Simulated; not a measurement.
# CuNiSb2, PBE: a self-consistent calculation at fixed positions

Program: an electronic-structure code (development build), plane waves with its own PAW datasets. The cell is strained, with displaced atoms. It was generated, and needn't be a real material.

## Input

Lengths are in Å, energies in eV and positions fractional. Keys for the starting density, mixing and convergence are left out.

```yaml
crystal:
  lattice:
    - [3.965561, 0.037714, -0.018471]
    - [-1.950119, 3.384145, -0.012182]
    - [-0.023428, -0.031368, 5.14188]
  atoms:
    - { symbol: Cu, position: [0.900565, 0.006146, 0.969308] }
    - { symbol: Ni, position: [0.025202, 0.036383, 0.490708] }
    - { symbol: Sb, position: [0.25289, 0.608271, 0.29466] }
    - { symbol: Sb, position: [0.686615, 0.368303, 0.752104] }
kpoints:
  mp_grid: { grid: [5, 5, 4], shift: [0.0, 0.5, 0.5] }
magnetization:
  spin_polarized: false
scf:
  occupations: { method: fermi_dirac }
  lower_state_search: "off"
hamiltonian:
  pseudopotentials: { kind: paw }
  xc: pbe
basis:
  ecutwfc: 420
```

## Result

- Free energy: -25433.0735 eV per cell, -6358.2684 eV per atom (its zero depends on the PAW datasets)
- Energy extrapolated to zero smearing: -25433.0445 eV per cell
- Valence electrons: 67
- k-points at the start of the run: 50
- Spin: not polarised

Electrons near each atom are the smooth valence density's integral over a sphere (radii in Å: Cu 1.40, Ni 1.38, Sb 1.40). The spheres may overlap, only waves up to 11 Å⁻¹ are summed, and the values aren't ionic charges.

| Atom | Electrons |
|---|---|
| Cu 1 | 18.96 |
| Ni 2 | 18.18 |
| Sb 3 | 13.36 |
| Sb 4 | 13.38 |

Long-wave Fourier components of the smooth valence density, as the integral over the cell of the density times exp(-iG·r), in electrons:

| h k l | d, Å | Re | Im |
|---|---|---|---|
| 0 0 1 | 5.141 | -2.56 | 2.82 |
| 1 0 0 | 3.454 | 22.8 | 5.96 |
| 0 1 0 | 3.402 | 15.2 | -4.95 |
| 1 -1 0 | 3.398 | 16.4 | 9.30 |
| 1 0 -1 | 2.886 | 16.1 | 14.6 |
| 0 1 -1 | 2.853 | -8.54 | -1.61 |
| 1 0 1 | 2.849 | -19.5 | 11.1 |
| 1 -1 -1 | 2.837 | -13.3 | 2.87 |
| 1 -1 1 | 2.833 | 11.5 | 8.56 |
| 0 1 1 | 2.821 | 13.9 | 3.49 |
| 0 0 2 | 2.571 | 10.7 | 10.9 |
| 1 0 -2 | 2.076 | 21.1 | -0.57 |
| 0 1 -2 | 2.063 | 30.6 | -4.63 |
| 1 -1 -2 | 2.052 | 29.8 | 6.18 |

This state isn't known to be the ground state. Spin polarisation was switched off, and a magnetic state may lie much lower.
